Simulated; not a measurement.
# Sn4Au4Eu4, PBE: a self-consistent calculation at fixed positions

Program: an electronic-structure code (development build), plane waves with its own PAW datasets. The cell is a known structure type with other elements put in, then strained and with its atoms displaced. It was generated, and needn't be a real material.

## Input

Lengths are in Å, energies in eV and positions fractional. Keys for the starting density, mixing and convergence are left out.

```yaml
crystal:
  lattice:
    - [8.002093, 0.042744, 0.022382]
    - [0.026669, 4.963993, 0.038586]
    - [0.023697, 0.065477, 8.334979]
  atoms:
    - { symbol: Sn, position: [0.297112, 0.254572, 0.418281] }
    - { symbol: Sn, position: [0.20351, 0.757446, 0.908909] }
    - { symbol: Sn, position: [0.792688, 0.246669, 0.082101] }
    - { symbol: Sn, position: [0.699472, 0.743861, 0.59087] }
    - { symbol: Au, position: [0.198833, 0.246738, 0.083798] }
    - { symbol: Au, position: [0.306232, 0.738708, 0.593871] }
    - { symbol: Au, position: [0.70061, 0.255091, 0.406879] }
    - { symbol: Au, position: [0.805355, 0.740647, 0.913383] }
    - { symbol: Eu, position: [0.992823, 0.24294, 0.7049] }
    - { symbol: Eu, position: [0.505075, 0.748135, 0.200092] }
    - { symbol: Eu, position: [0.50353, 0.240531, 0.801056] }
    - { symbol: Eu, position: [0.992728, 0.756122, 0.29996] }
kpoints:
  mp_grid: { grid: [3, 4, 2], shift: [0.0, 0.5, 0.0] }
magnetization:
  spin_polarized: false
scf:
  occupations: { method: fermi_dirac }
  lower_state_search: "off"
hamiltonian:
  pseudopotentials: { kind: paw }
  xc: pbe
basis:
  ecutwfc: 420
```

## Result

- Free energy: -111742.0828 eV per cell, -9311.8402 eV per atom (its zero depends on the PAW datasets)
- Energy extrapolated to zero smearing: -111740.2781 eV per cell
- Valence electrons: 200
- k-points at the start of the run: 12
- Spin: not polarised

Electrons near each atom are the smooth valence density's integral over a sphere (radii in Å: Sn 1.40, Au 1.40, Eu 1.40). The spheres may overlap, only waves up to 11 Å⁻¹ are summed, and the values aren't ionic charges.

| Atom | Electrons |
|---|---|
| Sn 1 | 12.22 |
| Sn 2 | 12.25 |
| Sn 3 | 12.27 |
| Sn 4 | 12.25 |
| Au 5 | 17.77 |
| Au 6 | 17.80 |
| Au 7 | 17.79 |
| Au 8 | 17.81 |
| Eu 9 | 14.65 |
| Eu 10 | 14.65 |
| Eu 11 | 14.66 |
| Eu 12 | 14.64 |

Long-wave Fourier components of the smooth valence density, as its integral over the cell times exp(-iG·r), in electrons:

| h k l | d, Å | Re | Im |
|---|---|---|---|
| 0 0 1 | 8.334 | 1.51 | 1.71 |
| 1 0 0 | 8.002 | -0.58 | 2.31 |
| 1 0 1 | 5.788 | 14.7 | 0.21 |
| 1 0 -1 | 5.756 | 11.3 | 0.11 |
| 0 1 0 | 4.963 | -0.48 | -0.07 |
| 0 1 1 | 4.294 | -4.38 | -0.48 |
| 1 1 0 | 4.238 | 1.19 | -1.09 |
| 0 1 -1 | 4.236 | 8.13 | -0.61 |
| 1 -1 0 | 4.198 | 1.12 | -0.64 |
| 0 0 2 | 4.167 | 4.83 | 0.93 |
| 2 0 0 | 4.001 | -31.2 | 1.67 |
| 1 1 1 | 3.803 | -12.8 | -0.14 |
| 1 -1 -1 | 3.765 | 12.1 | 0.02 |
| 1 1 -1 | 3.753 | -14.4 | -1.46 |

This state isn't known to be the ground state.
